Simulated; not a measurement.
# As14Pt3, a composed functional: a self-consistent calculation at fixed positions

Program: an electronic-structure code (development build), plane waves with its own PAW datasets. The system is an isolated atom, molecule or cluster in a periodic box.

## Input

Lengths are in Å, energies in eV and positions fractional. Keys for the starting density, mixing and convergence are left out.

```yaml
crystal:
  lattice:
    - [14.845467, 0.0, 0.0]
    - [0.0, 14.845467, 0.0]
    - [0.0, 0.0, 14.845467]
  atoms:
    - { symbol: As, position: [0.412809951, 0.301840799, 0.389030847] }
    - { symbol: As, position: [0.301840799, 0.5, 0.389030847] }
    - { symbol: As, position: [0.301840799, 0.610969153, 0.587190049] }
    - { symbol: As, position: [0.412809951, 0.412809951, 0.587190049] }
    - { symbol: As, position: [0.412809951, 0.698159201, 0.389030847] }
    - { symbol: Pt, position: [0.456404976, 0.456404976, 0.345435823] }
    - { symbol: As, position: [0.610969153, 0.412809951, 0.301840799] }
    - { symbol: As, position: [0.5, 0.5, 0.5] }
    - { symbol: As, position: [0.698159201, 0.5, 0.389030847] }
    - { symbol: As, position: [0.5, 0.610969153, 0.301840799] }
    - { symbol: As, position: [0.610969153, 0.301840799, 0.5] }
    - { symbol: Pt, position: [0.654564177, 0.456404976, 0.543595024] }
    - { symbol: As, position: [0.610969153, 0.412809951, 0.698159201] }
    - { symbol: As, position: [0.698159201, 0.610969153, 0.587190049] }
    - { symbol: As, position: [0.5, 0.610969153, 0.698159201] }
    - { symbol: As, position: [0.610969153, 0.698159201, 0.5] }
    - { symbol: Pt, position: [0.456404976, 0.654564177, 0.543595024] }
kpoints:
  mp_grid: { grid: [1, 1, 1], shift: [0.0, 0.0, 0.0] }
magnetization:
  spin_polarized: false
scf:
  occupations: { method: gaussian, width: 0.0426 }
  lower_state_search: "off"
hamiltonian:
  pseudopotentials: { kind: paw }
  xc:
    exchange: { pbe: { weight: 1.0, kappa: 0.908, mu: 0.1271 } }
    correlation: { pbe: { weight: 1.0, beta: 0.063 } }
basis:
  ecutwfc: 420
```

## Result

- Free energy: -104461.3386 eV per cell, -6144.7846 eV per atom (its zero depends on the PAW datasets)
- Energy extrapolated to zero smearing: -104461.3070 eV per cell
- Valence electrons: 264
- k-points at the start of the run: 1
- Spin: not polarised

Electrons near each atom are the smooth valence density's integral over a sphere (radii in Å: As 1.40, Pt 1.40). The spheres may overlap, only waves up to 11 Å⁻¹ are summed, and the values aren't ionic charges.

| Atom | Electrons |
|---|---|
| As 1 | 13.64 |
| As 2 | 13.64 |
| As 3 | 13.64 |
| As 4 | 13.78 |
| As 5 | 14.02 |
| Pt 6 | 17.19 |
| As 7 | 14.02 |
| As 8 | 14.33 |
| As 9 | 14.03 |
| As 10 | 14.03 |
| As 11 | 13.64 |
| Pt 12 | 17.19 |
| As 13 | 13.64 |
| As 14 | 14.02 |
| As 15 | 13.64 |
| As 16 | 14.03 |
| Pt 17 | 17.19 |

Long-wave Fourier components of the smooth valence density, as its integral over the cell times exp(-iG·r), in electrons:

| h k l | d, Å | Re | Im |
|---|---|---|---|
| 0 0 1 | 14.845 | -189 | -19.8 |
| 0 1 0 | 14.845 | -189 | 19.8 |
| 1 0 0 | 14.845 | -189 | 19.8 |
| 0 1 1 | 10.497 | 119 | -3.98 |
| 0 1 -1 | 10.497 | 144 | -30.1 |
| 1 0 1 | 10.497 | 119 | 3.98 |
| 1 0 -1 | 10.497 | 144 | -30.1 |
| 1 1 0 | 10.497 | 144 | -30.1 |
| 1 -1 0 | 10.497 | 119 | -3.98 |
| 1 1 1 | 8.571 | -81.5 | 10.7 |
| 1 1 -1 | 8.571 | -107 | 28.2 |
| 1 -1 1 | 8.571 | -81.5 | -10.7 |
| 1 -1 -1 | 8.571 | -81.5 | 10.7 |
| 0 0 2 | 7.423 | 48.3 | 15.8 |

This state isn't known to be the ground state.
